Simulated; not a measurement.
# Ag4In2La2, a composed functional: a self-consistent calculation at fixed positions

Program: an electronic-structure code (development build), plane waves with its own PAW datasets. The cell is disordered. It was generated, and needn't be a real material.

## Input

Lengths are in Å, energies in eV and positions fractional. Keys for the starting density, mixing and convergence are left out.

```yaml
crystal:
  lattice:
    - [5.916715, 0.750946, 0.028571]
    - [-0.516108, 5.770682, -0.740978]
    - [-1.039948, -0.442171, 5.821774]
  atoms:
    - { symbol: Ag, position: [0.395986, 0.041698, 0.135198] }
    - { symbol: Ag, position: [0.614866, 0.511149, 0.278841] }
    - { symbol: Ag, position: [0.157436, 0.223751, 0.765261] }
    - { symbol: Ag, position: [0.709117, 0.056158, 0.742344] }
    - { symbol: In, position: [0.837183, 0.581155, 0.750271] }
    - { symbol: In, position: [0.056001, 0.437167, 0.185914] }
    - { symbol: La, position: [0.918817, 0.959521, 0.279582] }
    - { symbol: La, position: [0.318103, 0.691765, 0.661575] }
kpoints:
  mp_grid: { grid: [3, 3, 3], shift: [0.0, 0.0, 0.5] }
magnetization:
  spin_polarized: false
scf:
  occupations: { method: fermi_dirac }
  lower_state_search: "off"
hamiltonian:
  pseudopotentials: { kind: paw }
  xc: { exchange: rpbe, correlation: lyp }
basis:
  ecutwfc: 420
```

## Result

- Free energy: -54095.7840 eV per cell, -6761.9730 eV per atom (its zero depends on the PAW datasets)
- Energy extrapolated to zero smearing: -54095.6951 eV per cell
- Valence electrons: 124
- k-points at the start of the run: 14
- Spin: not polarised

Electrons near each atom are the smooth valence density's integral over a sphere (radii in Å: Ag 1.40, In 1.40, La 1.40). The spheres may overlap, only waves up to 11 Å⁻¹ are summed, and the values aren't ionic charges.

| Atom | Electrons |
|---|---|
| Ag 1 | 18.07 |
| Ag 2 | 18.06 |
| Ag 3 | 18.19 |
| Ag 4 | 18.05 |
| In 5 | 11.61 |
| In 6 | 11.65 |
| La 7 | 8.28 |
| La 8 | 8.30 |

Long-wave Fourier components of the smooth valence density, as the integral over the cell of the density times exp(-iG·r), in electrons:

| h k l | d, Å | Re | Im |
|---|---|---|---|
| 1 0 0 | 5.868 | -1.36 | 5.32 |
| 0 1 0 | 5.743 | 3.22 | -15.0 |
| 0 0 1 | 5.740 | 7.46 | 4.18 |
| 1 0 -1 | 4.518 | 1.37 | -22.9 |
| 0 1 -1 | 4.481 | 2.01 | -21.8 |
| 1 1 0 | 4.112 | -20.3 | -13.0 |
| 1 -1 0 | 4.097 | 2.26 | 0.19 |
| 1 1 -1 | 3.829 | -8.25 | 3.88 |
| 1 0 1 | 3.786 | -3.89 | 5.43 |
| 0 1 1 | 3.739 | 15.1 | 4.56 |
| 1 -1 1 | 3.344 | -28.4 | -7.26 |
| 1 -1 -1 | 3.326 | 13.6 | -3.69 |
| 1 1 1 | 3.005 | -26.0 | -10.6 |
| 2 0 0 | 2.934 | -9.08 | -10.0 |

This state isn't known to be the ground state.
